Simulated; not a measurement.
# Au4Yb4Al4, r2SCAN: a self-consistent calculation at fixed positions

Program: an electronic-structure code (development build), plane waves with its own PAW datasets. The cell is a known structure type with other elements put in, at an estimated volume. It was generated, and needn't be a real material.

## Input

Lengths are in Å, energies in eV and positions fractional. Keys for the starting density, mixing and convergence are left out.

```yaml
crystal:
  lattice:
    - [7.313735, 0.0, 0.0]
    - [0.0, 4.320492, 0.0]
    - [0.0, 0.0, 8.563727]
  atoms:
    - { symbol: Au, position: [0.2653, 0.25, 0.37258] }
    - { symbol: Au, position: [0.2347, 0.75, 0.87258] }
    - { symbol: Au, position: [0.7653, 0.25, 0.12742] }
    - { symbol: Au, position: [0.7347, 0.75, 0.62742] }
    - { symbol: Yb, position: [0.03405, 0.25, 0.67447] }
    - { symbol: Yb, position: [0.46595, 0.75, 0.17447] }
    - { symbol: Yb, position: [0.53405, 0.25, 0.82553] }
    - { symbol: Yb, position: [0.96595, 0.75, 0.32553] }
    - { symbol: Al, position: [0.1391, 0.25, 0.0618] }
    - { symbol: Al, position: [0.3609, 0.75, 0.5618] }
    - { symbol: Al, position: [0.6391, 0.25, 0.4382] }
    - { symbol: Al, position: [0.8609, 0.75, 0.9382] }
kpoints:
  mp_grid: { grid: [3, 4, 2], shift: [0.0, 0.5, 0.5] }
magnetization:
  spin_polarized: false
scf:
  occupations: { method: gaussian, width: 0.0353 }
  lower_state_search: standard
hamiltonian:
  pseudopotentials: { kind: paw }
  xc: r2scan
basis:
  ecutwfc: 500
```

## Result

- Free energy: -110048.0241 eV per cell, -9170.6687 eV per atom (its zero depends on the PAW datasets)
- Energy extrapolated to zero smearing: -110048.0226 eV per cell
- Valence electrons: 184
- k-points at the start of the run: 4
- Spin: not polarised

Electrons near each atom are the smooth valence density's integral over a sphere (radii in Å: Au 1.40, Yb 1.40, Al 1.40). The spheres may overlap, only waves up to 11 Å⁻¹ are summed, and the values aren't ionic charges.

| Atom | Electrons |
|---|---|
| Au 1 | 17.96 |
| Au 2 | 17.96 |
| Au 3 | 17.96 |
| Au 4 | 17.96 |
| Yb 5 | 22.01 |
| Yb 6 | 22.01 |
| Yb 7 | 22.01 |
| Yb 8 | 22.01 |
| Al 9 | 1.92 |
| Al 10 | 1.92 |
| Al 11 | 1.92 |
| Al 12 | 1.92 |

Long-wave Fourier components of the smooth valence density, as its integral over the cell times exp(-iG·r), in electrons:

| h k l | d, Å | Re | Im |
|---|---|---|---|
| 1 0 1 | 5.561 | -28.6 | 0.00 |
| 1 0 -1 | 5.561 | -28.6 | 0.00 |
| 0 0 2 | 4.282 | -43.3 | 0.00 |
| 0 1 1 | 3.857 | 24.2 | 0.00 |
| 0 1 -1 | 3.857 | -24.2 | 0.00 |
| 1 0 2 | 3.695 | 40.0 | 0.00 |
| 1 0 -2 | 3.695 | -40.0 | 0.00 |
| 2 0 0 | 3.657 | 12.0 | 0.00 |
| 1 1 1 | 3.412 | 40.6 | 0.00 |
| 1 1 -1 | 3.412 | 40.6 | 0.00 |
| 1 -1 1 | 3.412 | -40.6 | 0.00 |
| 1 -1 -1 | 3.412 | -40.6 | 0.00 |
| 2 0 1 | 3.363 | 31.8 | 0.00 |
| 2 0 -1 | 3.363 | -31.8 | 0.00 |

This state isn't known to be the ground state.
